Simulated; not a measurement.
# K4Se3Cl, r2SCAN: a self-consistent calculation at fixed positions

Program: an electronic-structure code (development build), plane waves with its own PAW datasets. The cell is a known structure type with other elements put in, at an estimated volume. It was generated, and needn't be a real material.

## Input

Lengths are in Å, energies in eV and positions fractional. Keys for the starting density, mixing and convergence are left out.

```yaml
crystal:
  lattice:
    - [6.549463, 0.0, 0.0]
    - [0.0, 6.549463, 0.0]
    - [0.0, 0.0, 6.549463]
  atoms:
    - { symbol: K, position: [0.0, 0.0, 0.0] }
    - { symbol: K, position: [0.5, 0.5, 0.0] }
    - { symbol: K, position: [0.5, 0.0, 0.5] }
    - { symbol: K, position: [0.0, 0.5, 0.5] }
    - { symbol: Se, position: [0.0, 0.5, 0.0] }
    - { symbol: Se, position: [0.0, 0.0, 0.5] }
    - { symbol: Se, position: [0.5, 0.0, 0.0] }
    - { symbol: Cl, position: [0.5, 0.5, 0.5] }
kpoints:
  mp_grid: { grid: [3, 3, 3], shift: [0.0, 0.0, 0.0] }
magnetization:
  spin_polarized: false
scf:
  occupations: { method: fermi_dirac, width: 0.0476 }
  lower_state_search: "off"
hamiltonian:
  pseudopotentials: { kind: paw }
  xc: r2scan
basis:
  ecutwfc: 500
```

## Result

- Free energy: -23695.3638 eV per cell, -2961.9205 eV per atom (its zero depends on the PAW datasets)
- Energy extrapolated to zero smearing: -23695.2813 eV per cell
- Valence electrons: 91
- k-points at the start of the run: 4
- Spin: not polarised

Electrons near each atom are the smooth valence density's integral over a sphere (radii in Å: K 1.40, Se 1.40, Cl 1.28). The spheres may overlap, only waves up to 11 Å⁻¹ are summed, and the values aren't ionic charges.

| Atom | Electrons |
|---|---|
| K 1 | 7.82 |
| K 2 | 7.79 |
| K 3 | 7.79 |
| K 4 | 7.79 |
| Se 5 | 14.81 |
| Se 6 | 14.81 |
| Se 7 | 14.81 |
| Cl 8 | 6.21 |

Long-wave Fourier components of the smooth valence density, as its integral over the cell times exp(-iG·r), in electrons:

| h k l | d, Å | Re | Im |
|---|---|---|---|
| 0 0 1 | 6.550 | 8.44 | 0.00 |
| 0 1 0 | 6.550 | 8.44 | 0.00 |
| 1 0 0 | 6.550 | 8.44 | 0.00 |
| 0 1 1 | 4.631 | -8.06 | 0.00 |
| 0 1 -1 | 4.631 | -8.06 | 0.00 |
| 1 0 1 | 4.631 | -8.06 | 0.00 |
| 1 0 -1 | 4.631 | -8.06 | 0.00 |
| 1 1 0 | 4.631 | -8.06 | 0.00 |
| 1 -1 0 | 4.631 | -8.06 | 0.00 |
| 1 1 1 | 3.781 | -17.8 | 0.00 |
| 1 1 -1 | 3.781 | -17.8 | 0.00 |
| 1 -1 1 | 3.781 | -17.8 | 0.00 |
| 1 -1 -1 | 3.781 | -17.8 | 0.00 |
| 0 0 2 | 3.275 | 60.2 | 0.00 |

This state isn't known to be the ground state.
